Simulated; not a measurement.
# YS2, PBE: a self-consistent calculation at fixed positions

Program: an electronic-structure code (development build), plane waves with its own PAW datasets. The cell is a crystal's, with a point defect. It was generated, and needn't be a real material.

## Input

Lengths are in Å, energies in eV and positions fractional. Keys for the starting density, mixing and convergence are left out.

```yaml
crystal:
  lattice:
    - [4.083772, -0.059728, 0.097166]
    - [-2.093612, 3.592886, -0.041845]
    - [-1.896654, 1.230547, 6.642176]
  atoms:
    - { symbol: "Y", position: [0.497016, 0.480098, 0.498581] }
    - { symbol: S, position: [0.222794, 0.736406, 0.734386] }
    - { symbol: S, position: [0.764993, 0.26445, 0.279586] }
kpoints:
  mp_grid: { grid: [5, 5, 3], shift: [0.5, 0.5, 0.0] }
magnetization:
  spin_polarized: false
scf:
  occupations: { method: methfessel_paxton, width: 0.0988 }
  lower_state_search: "off"
hamiltonian:
  pseudopotentials: { kind: paw }
  xc: pbe
basis:
  ecutwfc: 420
```

## Result

- Free energy: -5656.5578 eV per cell, -1885.5193 eV per atom (its zero depends on the PAW datasets)
- Energy extrapolated to zero smearing: -5656.5575 eV per cell
- Valence electrons: 23
- k-points at the start of the run: 38
- Spin: not polarised

Electrons near each atom are the smooth valence density's integral over a sphere (radii in Å: Y 1.40, S 1.32). The spheres may overlap, only waves up to 11 Å⁻¹ are summed, and the values aren't ionic charges.

| Atom | Electrons |
|---|---|
| Y 1 | 8.77 |
| S 2 | 5.14 |
| S 3 | 5.20 |

Long-wave Fourier components of the smooth valence density, as the integral over the cell of the density times exp(-iG·r), in electrons:

| h k l | d, Å | Re | Im |
|---|---|---|---|
| 0 0 1 | 6.683 | -10.4 | -0.01 |
| 1 -1 -1 | 3.505 | -5.30 | 0.76 |
| 0 1 0 | 3.504 | -6.56 | -0.79 |
| 1 0 0 | 3.470 | -5.10 | -0.05 |
| 1 -1 0 | 3.419 | -0.46 | -0.91 |
| 0 1 1 | 3.361 | -0.26 | 1.08 |
| 0 0 2 | 3.341 | 0.00 | 0.63 |
| 1 0 -1 | 3.257 | -0.27 | -0.44 |
| 1 0 1 | 2.928 | 9.86 | 0.11 |
| 0 1 -1 | 2.897 | 9.92 | 0.78 |
| 1 -1 -2 | 2.862 | 9.52 | 0.00 |
| 1 -1 1 | 2.727 | -3.70 | 0.49 |
| 0 1 2 | 2.669 | -2.85 | -0.81 |
| 1 0 -2 | 2.580 | -3.63 | 0.09 |

This state isn't known to be the ground state.
